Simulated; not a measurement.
# Mn2Cl6Cs2, r2SCAN: a self-consistent calculation at fixed positions

Program: an electronic-structure code (development build), plane waves with its own PAW datasets. The cell is a known structure type with other elements put in, at an estimated volume. It was generated, and needn't be a real material.

## Input

Lengths are in Å, energies in eV and positions fractional. Keys for the starting density, mixing and convergence are left out.

```yaml
crystal:
  lattice:
    - [5.1223967, 0.0, 0.0]
    - [0.0, 5.1223967, 0.0]
    - [0.0, 0.0, 10.2447934]
  atoms:
    - { symbol: Mn, position: [0.0, 0.0, 0.0], spin: 5.0 }
    - { symbol: Mn, position: [0.0, 0.0, 0.5], spin: -5.0 }
    - { symbol: Cl, position: [0.5, 0.0, 0.0] }
    - { symbol: Cl, position: [0.5, 0.0, 0.5] }
    - { symbol: Cl, position: [0.0, 0.5, 0.0] }
    - { symbol: Cl, position: [0.0, 0.5, 0.5] }
    - { symbol: Cl, position: [0.0, 0.0, 0.25] }
    - { symbol: Cl, position: [0.0, 0.0, 0.75] }
    - { symbol: Cs, position: [0.5, 0.5, 0.25] }
    - { symbol: Cs, position: [0.5, 0.5, 0.75] }
kpoints:
  mp_grid: { grid: [4, 4, 2], shift: [0.0, 0.0, 0.0] }
magnetization:
  spin_polarized: true
scf:
  occupations: { method: gaussian, width: 0.0652 }
hamiltonian:
  pseudopotentials: { kind: paw }
  xc: r2scan
basis:
  ecutwfc: 500
```

## Result

- Free energy: -25700.3682 eV per cell, -2570.0368 eV per atom (its zero depends on the PAW datasets)
- Energy extrapolated to zero smearing: -25700.3682 eV per cell
- Valence electrons: 90
- k-points at the start of the run: 12
- Spin: collinear
- Total spin moment of the cell: about 0.0 μB

Electrons near each atom are the smooth valence density's integral over a sphere (radii in Å: Mn 1.40, Cl 1.28, Cs 1.40). The spheres may overlap, only waves up to 11 Å⁻¹ are summed, and the values aren't ionic charges. The spin moments are the program's own, from other spheres that don't overlap.

| Atom | Electrons | Spin moment, μB |
|---|---|---|
| Mn 1 | 13.76 | 4.48 |
| Mn 2 | 13.76 | -4.48 |
| Cl 3 | 6.26 | 0.05 |
| Cl 4 | 6.26 | -0.05 |
| Cl 5 | 6.26 | 0.05 |
| Cl 6 | 6.26 | -0.05 |
| Cl 7 | 6.26 | 0.00 |
| Cl 8 | 6.26 | 0.00 |
| Cs 9 | 6.69 | 0.00 |
| Cs 10 | 6.69 | 0.00 |

Long-wave Fourier components of the smooth valence density, as the integral over the cell of the density times exp(-iG·r), in electrons:

| h k l | d, Å | Re | Im |
|---|---|---|---|
| 0 0 2 | 5.122 | 24.8 | 0.00 |
| 0 1 0 | 5.122 | 24.8 | 0.00 |
| 1 0 0 | 5.122 | 24.8 | 0.00 |
| 0 1 2 | 3.622 | 21.8 | 0.00 |
| 0 1 -2 | 3.622 | 21.8 | 0.00 |
| 1 0 2 | 3.622 | 21.8 | 0.00 |
| 1 0 -2 | 3.622 | 21.8 | 0.00 |
| 1 1 0 | 3.622 | 21.8 | 0.00 |
| 1 -1 0 | 3.622 | 21.8 | 0.00 |
| 1 1 2 | 2.957 | -6.17 | 0.00 |
| 1 1 -2 | 2.957 | -6.17 | 0.00 |
| 1 -1 2 | 2.957 | -6.17 | 0.00 |
| 1 -1 -2 | 2.957 | -6.17 | 0.00 |
| 0 0 4 | 2.561 | 38.8 | 0.00 |

This state isn't known to be the ground state.
